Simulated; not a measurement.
# Pt3Ce3Mg3, PBE +U: a self-consistent calculation at fixed positions

Program: an electronic-structure code (development build), plane waves with its own PAW datasets. The cell is strained, with displaced atoms. It was generated, and needn't be a real material.

## Input

Lengths are in Å, energies in eV and positions fractional. Keys for the starting density, mixing and convergence are left out.

```yaml
crystal:
  lattice:
    - [7.384395, -0.005358, 0.002513]
    - [-3.696838, 6.423502, -0.002454]
    - [0.001377, -0.000758, 4.059719]
  atoms:
    - { symbol: Pt, position: [0.013902, 0.999137, 0.994083] }
    - { symbol: Ce, position: [0.416502, 0.986811, 0.979777], spin: 1.0 }
    - { symbol: Ce, position: [0.561246, 0.559145, 0.014383], spin: -1.0 }
    - { symbol: Ce, position: [0.978744, 0.406074, 0.01336], spin: 1.0 }
    - { symbol: Mg, position: [0.73706, 0.978956, 0.503175] }
    - { symbol: Mg, position: [0.249795, 0.2431, 0.511492] }
    - { symbol: Mg, position: [0.993964, 0.745722, 0.516173] }
    - { symbol: Pt, position: [0.677087, 0.34696, 0.515576] }
    - { symbol: Pt, position: [0.363092, 0.674866, 0.542704] }
kpoints:
  mp_grid: { grid: [3, 3, 5], shift: [0.0, 0.0, 0.0] }
magnetization:
  spin_polarized: true
scf:
  occupations: { method: fermi_dirac, width: 0.0179 }
hamiltonian:
  pseudopotentials: { kind: paw }
  xc: pbe
  hubbard:
    sites: [{ species: Ce, l: f, u_eff: 6.11 }]
    projectors: all-electron-ortho-atomic
basis:
  ecutwfc: 420
```

## Result

- Free energy: -63071.5453 eV per cell, -7007.9495 eV per atom (its zero depends on the PAW datasets)
- Energy extrapolated to zero smearing: -63071.5427 eV per cell
- Valence electrons: 120
- k-points at the start of the run: 23
- Spin: collinear
- Total spin moment of the cell: about 1.1 μB

Electrons near each atom are the smooth valence density's integral over a sphere (radii in Å: Pt 1.40, Ce 1.40, Mg 1.40). The spheres may overlap, only waves up to 11 Å⁻¹ are summed, and the values aren't ionic charges. The spin moments are the program's own, from other spheres that don't overlap.

| Atom | Electrons | Spin moment, μB |
|---|---|---|
| Pt 1 | 17.04 | 0.00 |
| Ce 2 | 9.43 | 0.97 |
| Ce 3 | 9.48 | -0.97 |
| Ce 4 | 9.41 | 0.98 |
| Mg 5 | 9.19 | 0.00 |
| Mg 6 | 9.18 | 0.00 |
| Mg 7 | 9.17 | 0.00 |
| Pt 8 | 17.15 | -0.01 |
| Pt 9 | 17.16 | 0.00 |

Long-wave Fourier components of the smooth valence density, as its integral over the cell times exp(-iG·r), in electrons:

| h k l | d, Å | Re | Im |
|---|---|---|---|
| 0 1 0 | 6.421 | 1.46 | 1.39 |
| 1 -1 0 | 6.405 | 4.23 | -1.08 |
| 1 0 0 | 6.397 | -0.83 | 1.24 |
| 0 0 1 | 4.060 | -16.6 | 6.73 |
| 1 -2 0 | 3.706 | 24.2 | 4.82 |
| 1 1 0 | 3.701 | 22.9 | -3.00 |
| 2 -1 0 | 3.692 | 21.9 | -13.3 |
| 0 1 -1 | 3.432 | 14.9 | -2.09 |
| 0 1 1 | 3.431 | 10.3 | -2.05 |
| 1 -1 1 | 3.430 | 9.27 | -2.61 |
| 1 0 1 | 3.428 | 16.2 | -5.32 |
| 1 -1 -1 | 3.428 | 10.8 | 0.41 |
| 1 0 -1 | 3.427 | 11.5 | -1.26 |
| 0 2 0 | 3.210 | 4.02 | 4.59 |

A later search on this cell and these settings reached a state 2.9 meV per atom lower, so the state above isn't the ground state. An open f shell has many self-consistent states, and a run often ends in a higher one.
